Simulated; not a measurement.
# Br6Cu3LuBa2, a composed functional: a self-consistent calculation at fixed positions

Program: an electronic-structure code (development build), plane waves with its own PAW datasets. The cell is a known structure type with other elements put in, at an estimated volume. It was generated, and needn't be a real material.

## Input

Lengths are in Å, energies in eV and positions fractional. Keys for the starting density, mixing and convergence are left out.

```yaml
crystal:
  lattice:
    - [4.597387, 0.0, 0.0]
    - [0.0, 4.597387, 0.0]
    - [0.0, 0.0, 14.176844]
  atoms:
    - { symbol: Br, position: [0.0, 0.0, 0.1521] }
    - { symbol: Br, position: [0.0, 0.0, 0.8479] }
    - { symbol: Cu, position: [0.0, 0.0, 0.3636] }
    - { symbol: Cu, position: [0.0, 0.0, 0.6364] }
    - { symbol: Lu, position: [0.5, 0.5, 0.5] }
    - { symbol: Ba, position: [0.5, 0.5, 0.1957] }
    - { symbol: Ba, position: [0.5, 0.5, 0.8043] }
    - { symbol: Cu, position: [0.0, 0.0, 0.0] }
    - { symbol: Br, position: [0.0, 0.5, 0.3816] }
    - { symbol: Br, position: [0.5, 0.0, 0.3816] }
    - { symbol: Br, position: [0.0, 0.5, 0.6184] }
    - { symbol: Br, position: [0.5, 0.0, 0.6184] }
kpoints:
  mp_grid: { grid: [4, 4, 2], shift: [0.5, 0.5, 0.5] }
magnetization:
  spin_polarized: false
scf:
  occupations: { method: fermi_dirac }
  lower_state_search: "off"
hamiltonian:
  pseudopotentials: { kind: paw }
  xc: { exchange: r2scan, correlation: pbe }
basis:
  ecutwfc: 500
```

## Result

- Free energy: -63323.2094 eV per cell, -5276.9341 eV per atom (its zero depends on the PAW datasets)
- Energy extrapolated to zero smearing: -63323.1034 eV per cell
- Valence electrons: 144
- k-points at the start of the run: 3
- Spin: not polarised

Electrons near each atom are the smooth valence density's integral over a sphere (radii in Å: Br 1.40, Cu 1.40, Lu 1.40, Ba 1.40). The spheres may overlap, only waves up to 11 Å⁻¹ are summed, and the values aren't ionic charges.

| Atom | Electrons |
|---|---|
| Br 1 | 6.34 |
| Br 2 | 6.34 |
| Cu 3 | 18.97 |
| Cu 4 | 18.97 |
| Lu 5 | 22.97 |
| Ba 6 | 7.36 |
| Ba 7 | 7.36 |
| Cu 8 | 18.73 |
| Br 9 | 6.43 |
| Br 10 | 6.43 |
| Br 11 | 6.43 |
| Br 12 | 6.43 |

Long-wave Fourier components of the smooth valence density, as its integral over the cell times exp(-iG·r), in electrons:

| h k l | d, Å | Re | Im |
|---|---|---|---|
| 0 0 1 | 14.177 | -35.9 | 0.00 |
| 0 0 2 | 7.088 | 21.7 | 0.00 |
| 0 0 3 | 4.726 | 16.9 | 0.00 |
| 0 1 0 | 4.597 | 27.3 | 0.00 |
| 1 0 0 | 4.597 | 27.3 | 0.00 |
| 0 1 1 | 4.373 | 16.7 | 0.00 |
| 0 1 -1 | 4.373 | 16.7 | 0.00 |
| 1 0 1 | 4.373 | 16.7 | 0.00 |
| 1 0 -1 | 4.373 | 16.7 | 0.00 |
| 0 1 2 | 3.857 | -3.22 | 0.00 |
| 0 1 -2 | 3.857 | -3.22 | 0.00 |
| 1 0 2 | 3.857 | -3.22 | 0.00 |
| 1 0 -2 | 3.857 | -3.22 | 0.00 |
| 0 0 4 | 3.544 | -13.8 | 0.00 |

This state isn't known to be the ground state.
